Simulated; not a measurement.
# PbTiO3, r2SCAN0: a self-consistent calculation at fixed positions

Program: an electronic-structure code (development build), plane waves with its own PAW datasets. The cell matches entry 2107524 of the Crystallography Open Database, at 1.049 times its volume per atom.

## Input

Lengths are in Å, energies in eV and positions fractional. Keys for the starting density, mixing and convergence are left out.

```yaml
crystal:
  lattice:
    - [3.98396229, 0.0, 0.0]
    - [0.0, 3.98396229, 0.0]
    - [0.0, 0.0, 4.16827045]
  atoms:
    - { symbol: Pb, position: [0.0, 0.0, 0.0] }
    - { symbol: Ti, position: [0.5, 0.5, 0.5325], spin: 1.0 }
    - { symbol: O, position: [0.5, 0.5, 0.096] }
    - { symbol: O, position: [0.5, 0.0, 0.596] }
    - { symbol: O, position: [0.0, 0.5, 0.596] }
kpoints:
  mp_grid: { grid: [3, 3, 3], shift: [0, 0, 0] }
magnetization:
  spin_polarized: true
scf:
  occupations: { method: gaussian, width: 0.2056 }
hamiltonian:
  pseudopotentials: { kind: paw }
  xc: r2scan0
basis:
  ecutwfc: 500
```

## Result

The hybrid ran on the mesh above. Its free energy and density were then corrected to a 5×5×4 mesh, by adding the change that an r2SCAN run showed between the two meshes.

- Free energy: -16130.3553 eV per cell, -3226.0711 eV per atom (its zero depends on the PAW datasets)
- Valence electrons: 44
- k-points at the start of the run: 6
- Spin: collinear, with every site's spin moment under 0.01 μB

Electrons near each atom are the smooth valence density's integral over a sphere (radii in Å: Pb 1.40, Ti 1.40, O 0.95). The spheres may overlap, only waves up to 11 Å⁻¹ are summed, and the values aren't ionic charges.

| Atom | Electrons |
|---|---|
| Pb 1 | 11.73 |
| Ti 2 | 11.59 |
| O 3 | 5.72 |
| O 4 | 5.74 |
| O 5 | 5.74 |

Long-wave Fourier components of the smooth valence density, as its integral over the cell times exp(-iG·r), in electrons:

| h k l | d, Å | Re | Im |
|---|---|---|---|
| 0 0 1 | 4.168 | -3.23 | 4.68 |
| 0 1 0 | 3.984 | -4.29 | 0.00 |
| 1 0 0 | 3.984 | -4.29 | 0.00 |
| 0 1 1 | 2.880 | 10.2 | 1.12 |
| 0 1 -1 | 2.880 | 10.2 | -1.12 |
| 1 0 1 | 2.880 | 10.2 | 1.12 |
| 1 0 -1 | 2.880 | 10.2 | -1.12 |
| 1 1 0 | 2.817 | 9.29 | 0.00 |
| 1 -1 0 | 2.817 | 9.29 | 0.00 |
| 1 1 1 | 2.334 | 9.11 | -5.20 |
| 1 1 -1 | 2.334 | 9.11 | 5.20 |
| 1 -1 1 | 2.334 | 9.11 | -5.20 |
| 1 -1 -1 | 2.334 | 9.11 | 5.20 |
| 0 0 2 | 2.084 | 12.6 | -11.1 |

This state isn't known to be the ground state. A hybrid can settle in a wrong state on a partly filled d or f shell, so these values are doubtful.
